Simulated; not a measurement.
# KF3Co, a composed functional: a self-consistent calculation at fixed positions

Program: an electronic-structure code (development build), plane waves with its own PAW datasets. The cell matches entry 2310428 of the Crystallography Open Database, at 0.973 times its volume per atom.

## Input

Lengths are in Å, energies in eV and positions fractional. Keys for the starting density, mixing and convergence are left out.

```yaml
crystal:
  lattice:
    - [4.033849, 0.0, 0.0]
    - [0.0, 4.033849, 0.0]
    - [0.0, 0.0, 4.033849]
  atoms:
    - { symbol: K, position: [0.0, 0.0, 0.0] }
    - { symbol: F, position: [0.0, 0.5, 0.5] }
    - { symbol: F, position: [0.5, 0.0, 0.5] }
    - { symbol: F, position: [0.5, 0.5, 0.0] }
    - { symbol: Co, position: [0.5, 0.5, 0.5] }
kpoints:
  mp_grid: { grid: [5, 5, 5], shift: [0.0, 0.0, 0.0] }
magnetization:
  spin_polarized: false
scf:
  occupations: { method: gaussian, width: 0.0143 }
  lower_state_search: "off"
hamiltonian:
  pseudopotentials: { kind: paw }
  xc: { exchange: { slater: 0.33, pbe: 0.67 }, correlation: vwn5 }
basis:
  ecutwfc: 420
```

## Result

- Free energy: -9094.7727 eV per cell, -1818.9545 eV per atom (its zero depends on the PAW datasets)
- Energy extrapolated to zero smearing: -9094.7726 eV per cell
- Valence electrons: 47
- k-points at the start of the run: 10
- Spin: not polarised

Electrons near each atom are the smooth valence density's integral over a sphere (radii in Å: K 1.40, F 0.96, Co 1.39). The spheres may overlap, only waves up to 11 Å⁻¹ are summed, and the values aren't ionic charges.

| Atom | Electrons |
|---|---|
| K 1 | 7.78 |
| F 2 | 6.72 |
| F 3 | 6.72 |
| F 4 | 6.72 |
| Co 5 | 16.68 |

Long-wave Fourier components of the smooth valence density, as its integral over the cell times exp(-iG·r), in electrons:

| h k l | d, Å | Re | Im |
|---|---|---|---|
| 0 0 1 | 4.034 | -13.9 | 0.00 |
| 0 1 0 | 4.034 | -13.9 | 0.00 |
| 1 0 0 | 4.034 | -13.9 | 0.00 |
| 0 1 1 | 2.852 | 11.6 | 0.00 |
| 0 1 -1 | 2.852 | 11.6 | 0.00 |
| 1 0 1 | 2.852 | 11.6 | 0.00 |
| 1 0 -1 | 2.852 | 11.6 | 0.00 |
| 1 1 0 | 2.852 | 11.6 | 0.00 |
| 1 -1 0 | 2.852 | 11.6 | 0.00 |
| 1 1 1 | 2.329 | 6.83 | 0.00 |
| 1 1 -1 | 2.329 | 6.83 | 0.00 |
| 1 -1 1 | 2.329 | 6.83 | 0.00 |
| 1 -1 -1 | 2.329 | 6.83 | 0.00 |
| 0 0 2 | 2.017 | 24.7 | 0.00 |

This state isn't known to be the ground state.
